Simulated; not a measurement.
# Fe2Si2Nd, a composed functional: a self-consistent calculation at fixed positions

Program: an electronic-structure code (development build), plane waves with its own PAW datasets. The cell is a known structure type with other elements put in, at an estimated volume. It was generated, and needn't be a real material.

## Input

Lengths are in Å, energies in eV and positions fractional. Keys for the starting density, mixing and convergence are left out.

```yaml
crystal:
  lattice:
    - [0.0, 3.91577256, 0.0]
    - [3.91577256, 0.0, 0.0]
    - [1.95788628, 1.95788628, -5.21544676]
  atoms:
    - { symbol: Fe, position: [0.75, 0.25, 0.5] }
    - { symbol: Fe, position: [0.25, 0.75, 0.5] }
    - { symbol: Si, position: [0.375, 0.375, 0.25] }
    - { symbol: Si, position: [0.625, 0.625, 0.75] }
    - { symbol: Nd, position: [0.0, 0.0, 0.0] }
kpoints:
  mp_grid: { grid: [5, 5, 4], shift: [0.5, 0.5, 0.0] }
magnetization:
  spin_polarized: false
scf:
  occupations: { method: fermi_dirac, width: 0.1368 }
  lower_state_search: "off"
hamiltonian:
  pseudopotentials: { kind: paw }
  xc: { exchange: { b88: 0.89, slater: 0.11 }, correlation: pbe }
basis:
  ecutwfc: 420
```

## Result

- Free energy: -17550.1992 eV per cell, -3510.0398 eV per atom (its zero depends on the PAW datasets)
- Energy extrapolated to zero smearing: -17549.6520 eV per cell
- Valence electrons: 54
- k-points at the start of the run: 33
- Spin: not polarised

Electrons near each atom are the smooth valence density's integral over a sphere (radii in Å: Fe 1.40, Si 1.40, Nd 1.40). The spheres may overlap, only waves up to 11 Å⁻¹ are summed, and the values aren't ionic charges.

| Atom | Electrons |
|---|---|
| Fe 1 | 15.97 |
| Fe 2 | 15.97 |
| Si 3 | 3.72 |
| Si 4 | 3.72 |
| Nd 5 | 11.56 |

Long-wave Fourier components of the smooth valence density, as its integral over the cell times exp(-iG·r), in electrons:

| h k l | d, Å | Re | Im |
|---|---|---|---|
| 0 0 1 | 5.215 | -17.9 | 0.00 |
| 0 1 0 | 3.666 | 5.74 | 0.00 |
| 0 1 1 | 3.666 | 5.74 | 0.00 |
| 1 0 0 | 3.666 | 5.74 | 0.00 |
| 1 0 1 | 3.666 | 5.74 | 0.00 |
| 1 1 1 | 2.769 | -14.3 | 0.00 |
| 1 -1 0 | 2.769 | -14.3 | 0.00 |
| 0 0 2 | 2.608 | 24.8 | 0.00 |
| 0 1 2 | 2.600 | 6.25 | 0.00 |
| 0 1 -1 | 2.600 | 6.25 | 0.00 |
| 1 0 2 | 2.600 | 6.25 | 0.00 |
| 1 0 -1 | 2.600 | 6.25 | 0.00 |
| 1 1 0 | 2.446 | 24.7 | 0.00 |
| 1 1 2 | 2.446 | 24.7 | 0.00 |

This state isn't known to be the ground state.
